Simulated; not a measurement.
# Cu2Se8Zr2La4, a composed functional: a self-consistent calculation at fixed positions

Program: an electronic-structure code (development build), plane waves with its own PAW datasets. The cell is a known structure type with other elements put in, at an estimated volume. It was generated, and needn't be a real material.

## Input

Lengths are in Å, energies in eV and positions fractional. Keys for the starting density, mixing and convergence are left out.

```yaml
crystal:
  lattice:
    - [4.120093, 0.0, 0.0]
    - [2.060047, -7.145131, 0.0]
    - [0.0, 0.0, -14.13646]
  atoms:
    - { symbol: Cu, position: [0.83478, 0.33044, 0.75] }
    - { symbol: Cu, position: [0.16522, 0.66956, 0.25] }
    - { symbol: Se, position: [0.26027, 0.47946, 0.3878] }
    - { symbol: Se, position: [0.73973, 0.52054, 0.8878] }
    - { symbol: Se, position: [0.73973, 0.52054, 0.6122] }
    - { symbol: Se, position: [0.26027, 0.47946, 0.1122] }
    - { symbol: Se, position: [0.42193, 0.15614, 0.75] }
    - { symbol: Se, position: [0.57807, 0.84386, 0.25] }
    - { symbol: Zr, position: [0.1056, 0.7888, 0.75] }
    - { symbol: Zr, position: [0.8944, 0.2112, 0.25] }
    - { symbol: La, position: [0.36548, 0.26904, 0.93932] }
    - { symbol: La, position: [0.63452, 0.73096, 0.43932] }
    - { symbol: La, position: [0.63452, 0.73096, 0.06068] }
    - { symbol: La, position: [0.36548, 0.26904, 0.56068] }
    - { symbol: Se, position: [0.0, 0.0, 0.0] }
    - { symbol: Se, position: [0.0, 0.0, 0.5] }
kpoints:
  mp_grid: { grid: [5, 3, 2], shift: [0.0, 0.5, 0.0] }
magnetization:
  spin_polarized: false
scf:
  occupations: { method: cold, width: 0.0738 }
  lower_state_search: "off"
hamiltonian:
  pseudopotentials: { kind: paw }
  xc: { exchange: { b88: 0.65, rpbe: 0.35 }, correlation: lda }
basis:
  ecutwfc: 420
```

## Result

- Free energy: -91294.5263 eV per cell, -5705.9079 eV per atom (its zero depends on the PAW datasets)
- Energy extrapolated to zero smearing: -91294.5263 eV per cell
- Valence electrons: 234
- k-points at the start of the run: 16
- Spin: not polarised

Electrons near each atom are the smooth valence density's integral over a sphere (radii in Å: Cu 1.40, Se 1.40, Zr 1.40, La 1.40). The spheres may overlap, only waves up to 11 Å⁻¹ are summed, and the values aren't ionic charges.

| Atom | Electrons |
|---|---|
| Cu 1 | 18.76 |
| Cu 2 | 18.76 |
| Se 3 | 15.29 |
| Se 4 | 15.29 |
| Se 5 | 15.29 |
| Se 6 | 15.29 |
| Se 7 | 15.30 |
| Se 8 | 15.30 |
| Zr 9 | 9.73 |
| Zr 10 | 9.73 |
| La 11 | 8.33 |
| La 12 | 8.33 |
| La 13 | 8.33 |
| La 14 | 8.33 |
| Se 15 | 15.20 |
| Se 16 | 15.20 |

Long-wave Fourier components of the smooth valence density, as its integral over the cell times exp(-iG·r), in electrons:

| h k l | d, Å | Re | Im |
|---|---|---|---|
| 0 1 0 | 7.145 | -29.4 | 0.00 |
| 0 0 2 | 7.068 | -21.2 | 0.00 |
| 0 1 1 | 6.377 | 43.8 | 0.00 |
| 0 1 -1 | 6.377 | -43.8 | 0.00 |
| 0 1 2 | 5.025 | 13.3 | 0.00 |
| 0 1 -2 | 5.025 | 13.3 | 0.00 |
| 1 0 0 | 3.959 | 12.5 | 0.00 |
| 1 1 0 | 3.959 | 12.5 | 0.00 |
| 0 1 3 | 3.934 | -18.8 | 0.00 |
| 0 1 -3 | 3.934 | 18.8 | 0.00 |
| 1 0 1 | 3.812 | -32.6 | 0.00 |
| 1 0 -1 | 3.812 | 32.6 | 0.00 |
| 1 1 1 | 3.812 | 32.6 | 0.00 |
| 1 1 -1 | 3.812 | -32.6 | 0.00 |

This state isn't known to be the ground state.
